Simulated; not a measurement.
# Be8B2, r2SCAN: a self-consistent calculation at fixed positions

Program: an electronic-structure code (development build), plane waves with its own PAW datasets. The cell is strained, with displaced atoms. It was generated, and needn't be a real material.

## Input

Lengths are in Å, energies in eV and positions fractional. Keys for the starting density, mixing and convergence are left out.

```yaml
crystal:
  lattice:
    - [3.351177, 0.029744, 0.080065]
    - [0.029744, 3.310799, 0.045725]
    - [0.167545, 0.095685, 6.935076]
  atoms:
    - { symbol: Be, position: [0.00301, 0.945765, 0.020662] }
    - { symbol: Be, position: [0.535204, 0.555865, 0.990184] }
    - { symbol: Be, position: [0.005207, 0.491654, 0.499625] }
    - { symbol: Be, position: [0.4904, 0.032182, 0.518119] }
    - { symbol: B, position: [0.972912, 0.517311, 0.168093] }
    - { symbol: B, position: [0.522518, 0.941931, 0.843454] }
    - { symbol: Be, position: [0.976735, 0.059371, 0.296242] }
    - { symbol: Be, position: [0.476828, 0.499745, 0.311542] }
    - { symbol: Be, position: [0.533788, 0.475634, 0.675117] }
    - { symbol: Be, position: [0.961637, 0.028207, 0.681868] }
kpoints:
  mp_grid: { grid: [5, 5, 3], shift: [0.0, 0.5, 0.0] }
magnetization:
  spin_polarized: false
scf:
  occupations: { method: gaussian, width: 0.034 }
  lower_state_search: "off"
hamiltonian:
  pseudopotentials: { kind: paw }
  xc: r2scan
basis:
  ecutwfc: 500
```

## Result

- Free energy: -1057.3937 eV per cell, -105.7394 eV per atom (its zero depends on the PAW datasets)
- Energy extrapolated to zero smearing: -1057.3928 eV per cell
- Valence electrons: 22
- k-points at the start of the run: 38
- Spin: not polarised

Electrons near each atom are the smooth valence density's integral over a sphere (radii in Å: Be 1.31, B 1.15). The spheres may overlap, only waves up to 11 Å⁻¹ are summed, and the values aren't ionic charges.

| Atom | Electrons |
|---|---|
| Be 1 | 2.70 |
| Be 2 | 2.74 |
| Be 3 | 2.69 |
| Be 4 | 2.70 |
| B 5 | 3.32 |
| B 6 | 3.20 |
| Be 7 | 2.77 |
| Be 8 | 2.60 |
| Be 9 | 2.76 |
| Be 10 | 2.69 |

Long-wave Fourier components of the smooth valence density, as its integral over the cell times exp(-iG·r), in electrons:

| h k l | d, Å | Re | Im |
|---|---|---|---|
| 0 0 1 | 6.927 | 0.28 | -0.14 |
| 0 0 2 | 3.464 | -0.58 | -0.52 |
| 1 0 0 | 3.348 | 0.04 | 1.05 |
| 0 1 0 | 3.309 | -0.20 | 0.56 |
| 1 0 1 | 3.072 | -0.24 | -2.54 |
| 0 1 1 | 3.018 | -0.17 | 3.72 |
| 1 0 -1 | 2.960 | 0.27 | 2.99 |
| 0 1 -1 | 2.955 | 0.51 | -1.07 |
| 1 0 2 | 2.467 | -0.05 | -2.22 |
| 0 1 2 | 2.426 | -0.18 | 1.63 |
| 1 1 0 | 2.374 | -0.82 | -0.36 |
| 0 1 -2 | 2.361 | 0.43 | -1.21 |
| 1 0 -2 | 2.352 | -0.37 | 1.47 |
| 1 -1 0 | 2.334 | -0.70 | 0.33 |

This state isn't known to be the ground state.
